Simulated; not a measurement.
# BiNaF6, r2SCAN: a self-consistent calculation at fixed positions

Program: an electronic-structure code (development build), plane waves with its own PAW datasets. The cell is a known structure type with other elements put in, at an estimated volume, with no exact symmetry. It was generated, and needn't be a real material.

## Input

Lengths are in Å, energies in eV and positions fractional. Keys for the starting density, mixing and convergence are left out.

```yaml
crystal:
  lattice:
    - [5.62291547, -0.05922599, 0.03493431]
    - [-2.86274867, 4.82489727, 0.06191176]
    - [0.0664797, -3.11214496, 5.08985622]
  atoms:
    - { symbol: Bi, position: [0.004557, 0.00787, 0.008225] }
    - { symbol: Na, position: [0.485303, 0.006565, 0.498806] }
    - { symbol: F, position: [0.391743, 0.21389, 0.243296] }
    - { symbol: F, position: [0.019812, 0.423259, 0.237637] }
    - { symbol: F, position: [0.812587, 0.835576, 0.240274] }
    - { symbol: F, position: [0.592511, 0.786907, 0.770417] }
    - { symbol: F, position: [0.968532, 0.575142, 0.76815] }
    - { symbol: F, position: [0.188307, 0.153465, 0.760361] }
kpoints:
  mp_grid: { grid: [4, 4, 4], shift: [0.5, 0.5, 0.5] }
magnetization:
  spin_polarized: false
scf:
  occupations: { method: fermi_dirac, width: 0.0235 }
  lower_state_search: "off"
hamiltonian:
  pseudopotentials: { kind: paw }
  xc: r2scan
basis:
  ecutwfc: 500
```

## Result

- Free energy: -18758.8539 eV per cell, -2344.8567 eV per atom (its zero depends on the PAW datasets)
- Energy extrapolated to zero smearing: -18758.8539 eV per cell
- Valence electrons: 66
- k-points at the start of the run: 32
- Spin: not polarised

Electrons near each atom are the smooth valence density's integral over a sphere (radii in Å: Bi 1.40, Na 1.40, F 0.96). The spheres may overlap, only waves up to 11 Å⁻¹ are summed, and the values aren't ionic charges.

| Atom | Electrons |
|---|---|
| Bi 1 | 12.97 |
| Na 2 | 8.11 |
| F 3 | 6.69 |
| F 4 | 6.67 |
| F 5 | 6.69 |
| F 6 | 6.65 |
| F 7 | 6.67 |
| F 8 | 6.70 |

Long-wave Fourier components of the smooth valence density, as the integral over the cell of the density times exp(-iG·r), in electrons:

| h k l | d, Å | Re | Im |
|---|---|---|---|
| 0 0 1 | 5.140 | 6.63 | -0.67 |
| 1 -1 0 | 4.673 | 10.5 | -1.32 |
| 1 0 0 | 4.623 | 10.3 | -1.04 |
| 0 1 -1 | 4.534 | 10.1 | 0.65 |
| 0 1 0 | 4.132 | 15.7 | -0.60 |
| 1 -1 1 | 4.122 | 15.6 | 0.60 |
| 1 0 -1 | 4.028 | 15.4 | 1.64 |
| 1 0 1 | 3.048 | 16.9 | -0.06 |
| 1 -1 -1 | 3.037 | 16.1 | 2.08 |
| 0 1 -2 | 2.956 | 17.0 | 0.15 |
| 2 -1 0 | 2.811 | -0.62 | -0.11 |
| 1 -2 1 | 2.804 | 0.09 | 1.79 |
| 1 1 -1 | 2.752 | -0.55 | -0.73 |
| 0 1 1 | 2.634 | -5.97 | 0.32 |

This state isn't known to be the ground state.
